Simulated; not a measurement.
# Ba2CuBrO2, PBE: a self-consistent calculation at fixed positions

Program: an electronic-structure code (development build), plane waves with its own PAW datasets. The cell is strained, with displaced atoms. It was generated, and needn't be a real material.

## Input

Lengths are in Å, energies in eV and positions fractional. Keys for the starting density, mixing and convergence are left out.

```yaml
crystal:
  lattice:
    - [3.98636, 0.036626, 0.095483]
    - [-1.961461, 3.863765, -0.096253]
    - [-1.763903, 1.147408, 9.587216]
  atoms:
    - { symbol: Ba, position: [0.742997, 0.255432, 0.24139] }
    - { symbol: Ba, position: [0.240828, 0.730513, 0.760464] }
    - { symbol: Cu, position: [0.50224, 0.506874, 0.498558] }
    - { symbol: Br, position: [0.999774, 0.999331, 0.003095] }
    - { symbol: O, position: [0.436846, 0.558204, 0.314992] }
    - { symbol: O, position: [0.561468, 0.447459, 0.681871] }
kpoints:
  mp_grid: { grid: [5, 5, 2], shift: [0.0, 0.5, 0.0] }
magnetization:
  spin_polarized: false
scf:
  occupations: { method: gaussian, width: 0.1436 }
hamiltonian:
  pseudopotentials: { kind: paw }
  xc: pbe
basis:
  ecutwfc: 420
```

## Result

- Free energy: -22449.3953 eV per cell, -3741.5659 eV per atom (its zero depends on the PAW datasets)
- Energy extrapolated to zero smearing: -22449.3953 eV per cell
- Valence electrons: 58
- k-points at the start of the run: 26
- Spin: not polarised

Electrons near each atom are the smooth valence density's integral over a sphere (radii in Å: Ba 1.40, Cu 1.40, Br 1.40, O 0.95). The spheres may overlap, only waves up to 11 Å⁻¹ are summed, and the values aren't ionic charges.

| Atom | Electrons |
|---|---|
| Ba 1 | 7.45 |
| Ba 2 | 7.45 |
| Cu 3 | 19.36 |
| Br 4 | 6.16 |
| O 5 | 5.70 |
| O 6 | 5.70 |

Long-wave Fourier components of the smooth valence density, as its integral over the cell times exp(-iG·r), in electrons:

| h k l | d, Å | Re | Im |
|---|---|---|---|
| 0 0 1 | 9.641 | -15.7 | -0.35 |
| 0 0 2 | 4.820 | 2.01 | 0.11 |
| 0 1 0 | 3.860 | -22.3 | 0.85 |
| 0 1 1 | 3.723 | 17.3 | -1.02 |
| 1 0 0 | 3.556 | -21.0 | 0.18 |
| 1 -1 -1 | 3.470 | -20.8 | -0.37 |
| 1 -1 0 | 3.461 | 17.6 | 0.55 |
| 0 1 -1 | 3.458 | 28.4 | -0.31 |
| 1 0 -1 | 3.442 | 17.5 | -0.80 |
| 1 0 1 | 3.240 | 26.5 | 0.22 |
| 0 0 3 | 3.214 | -4.09 | -0.30 |
| 0 1 2 | 3.184 | -8.41 | 0.26 |
| 1 -1 -2 | 3.099 | 25.1 | 0.41 |
| 1 -1 1 | 3.079 | -9.59 | -0.53 |

This state isn't known to be the ground state.
